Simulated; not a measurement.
# B2Fe, r2SCAN: a self-consistent calculation at fixed positions

Program: an electronic-structure code (development build), plane waves with its own PAW datasets. The cell is a known structure type with other elements put in, then strained and with its atoms displaced. It was generated, and needn't be a real material.

## Input

Lengths are in Å, energies in eV and positions fractional. Keys for the starting density, mixing and convergence are left out.

```yaml
crystal:
  lattice:
    - [2.979404, -0.043516, -0.035188]
    - [-1.527388, 2.577536, 0.01109]
    - [-0.036372, -0.007762, 3.014794]
  atoms:
    - { symbol: B, position: [0.289554, 0.650931, 0.500432] }
    - { symbol: B, position: [0.69811, 0.425291, 0.558061] }
    - { symbol: Fe, position: [0.976429, 0.947618, 0.025388] }
kpoints:
  mp_grid: { grid: [7, 7, 6], shift: [0.0, 0.5, 0.5] }
magnetization:
  spin_polarized: false
scf:
  occupations: { method: fermi_dirac }
  lower_state_search: "off"
hamiltonian:
  pseudopotentials: { kind: paw }
  xc: r2scan
basis:
  ecutwfc: 500
```

## Result

- Free energy: -4797.7792 eV per cell, -1599.2597 eV per atom (its zero depends on the PAW datasets)
- Energy extrapolated to zero smearing: -4797.7388 eV per cell
- Valence electrons: 22
- k-points at the start of the run: 147
- Spin: not polarised

Electrons near each atom are the smooth valence density's integral over a sphere (radii in Å: B 1.15, Fe 1.40). The spheres may overlap, only waves up to 11 Å⁻¹ are summed, and the values aren't ionic charges.

| Atom | Electrons |
|---|---|
| B 1 | 3.53 |
| B 2 | 3.65 |
| Fe 3 | 16.40 |

Long-wave Fourier components of the smooth valence density, as its integral over the cell times exp(-iG·r), in electrons:

| h k l | d, Å | Re | Im |
|---|---|---|---|
| 0 0 1 | 3.014 | 8.63 | -1.31 |
| 1 -1 0 | 2.606 | 9.45 | -2.21 |
| 0 1 0 | 2.555 | 8.13 | 3.83 |
| 1 0 0 | 2.541 | 9.67 | 1.54 |
| 1 -1 -1 | 1.989 | 8.56 | -0.09 |
| 1 0 -1 | 1.965 | 8.24 | 2.58 |
| 0 1 -1 | 1.954 | 7.93 | 3.83 |
| 1 -1 1 | 1.954 | 8.26 | -2.68 |
| 0 1 1 | 1.944 | 8.84 | 1.01 |
| 1 0 1 | 1.921 | 8.05 | -0.09 |
| 0 0 2 | 1.507 | 5.89 | -1.96 |
| 1 -2 0 | 1.498 | 5.21 | -2.82 |
| 2 -1 0 | 1.489 | 5.81 | -0.21 |
| 1 1 0 | 1.460 | 5.03 | 2.60 |

This state isn't known to be the ground state.
